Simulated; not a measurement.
# Ga2Te4Sn2, r2SCAN: a self-consistent calculation at fixed positions

Program: an electronic-structure code (development build), plane waves with its own PAW datasets. The cell is a known structure type with other elements put in, then strained and with its atoms displaced. It was generated, and needn't be a real material.

## Input

Lengths are in Å, energies in eV and positions fractional. Keys for the starting density, mixing and convergence are left out.

```yaml
crystal:
  lattice:
    - [0.042993, -0.074311, 6.900787]
    - [4.239162, -4.180823, 3.522408]
    - [4.338836, 4.323489, -3.469621]
  atoms:
    - { symbol: Ga, position: [0.751495, 0.480905, 0.48183] }
    - { symbol: Ga, position: [0.226014, 0.511006, 0.475297] }
    - { symbol: Te, position: [0.689421, 0.487703, 0.832118] }
    - { symbol: Te, position: [0.182942, 0.134724, 0.49047] }
    - { symbol: Te, position: [0.353479, 0.482442, 0.182189] }
    - { symbol: Te, position: [0.832343, 0.829483, 0.501868] }
    - { symbol: Sn, position: [0.292855, 0.011662, 0.008099] }
    - { symbol: Sn, position: [0.74486, 0.019334, 0.998875] }
kpoints:
  mp_grid: { grid: [4, 3, 3], shift: [0.5, 0.0, 0.5] }
magnetization:
  spin_polarized: false
scf:
  occupations: { method: fermi_dirac }
  lower_state_search: "off"
hamiltonian:
  pseudopotentials: { kind: paw }
  xc: r2scan
basis:
  ecutwfc: 500
```

## Result

- Free energy: -47637.8614 eV per cell, -5954.7327 eV per atom (its zero depends on the PAW datasets)
- Energy extrapolated to zero smearing: -47637.7988 eV per cell
- Valence electrons: 118
- k-points at the start of the run: 18
- Spin: not polarised

Electrons near each atom are the smooth valence density's integral over a sphere (radii in Å: Ga 1.40, Te 1.40, Sn 1.40). The spheres may overlap, only waves up to 11 Å⁻¹ are summed, and the values aren't ionic charges.

| Atom | Electrons |
|---|---|
| Ga 1 | 12.05 |
| Ga 2 | 12.00 |
| Te 3 | 14.08 |
| Te 4 | 14.08 |
| Te 5 | 14.20 |
| Te 6 | 14.15 |
| Sn 7 | 11.95 |
| Sn 8 | 11.95 |

Long-wave Fourier components of the smooth valence density, as its integral over the cell times exp(-iG·r), in electrons:

| h k l | d, Å | Re | Im |
|---|---|---|---|
| 0 0 1 | 6.113 | -14.3 | -4.82 |
| 0 1 0 | 5.910 | -11.2 | -3.67 |
| 1 1 0 | 5.409 | -2.25 | -0.71 |
| 1 1 -1 | 5.396 | -4.67 | 0.91 |
| 1 0 -1 | 5.341 | -0.62 | -0.14 |
| 1 0 0 | 5.281 | -2.53 | 1.72 |
| 0 1 1 | 4.287 | 15.7 | -1.63 |
| 0 1 -1 | 4.213 | 17.9 | -6.30 |
| 2 1 -1 | 3.450 | 6.11 | 1.80 |
| 1 1 1 | 3.380 | 27.1 | -0.30 |
| 1 0 -2 | 3.376 | 27.6 | -1.69 |
| 1 1 -2 | 3.370 | -31.6 | -1.15 |
| 1 2 0 | 3.338 | -33.3 | -3.82 |
| 1 0 1 | 3.330 | -35.0 | 3.92 |

This state isn't known to be the ground state.
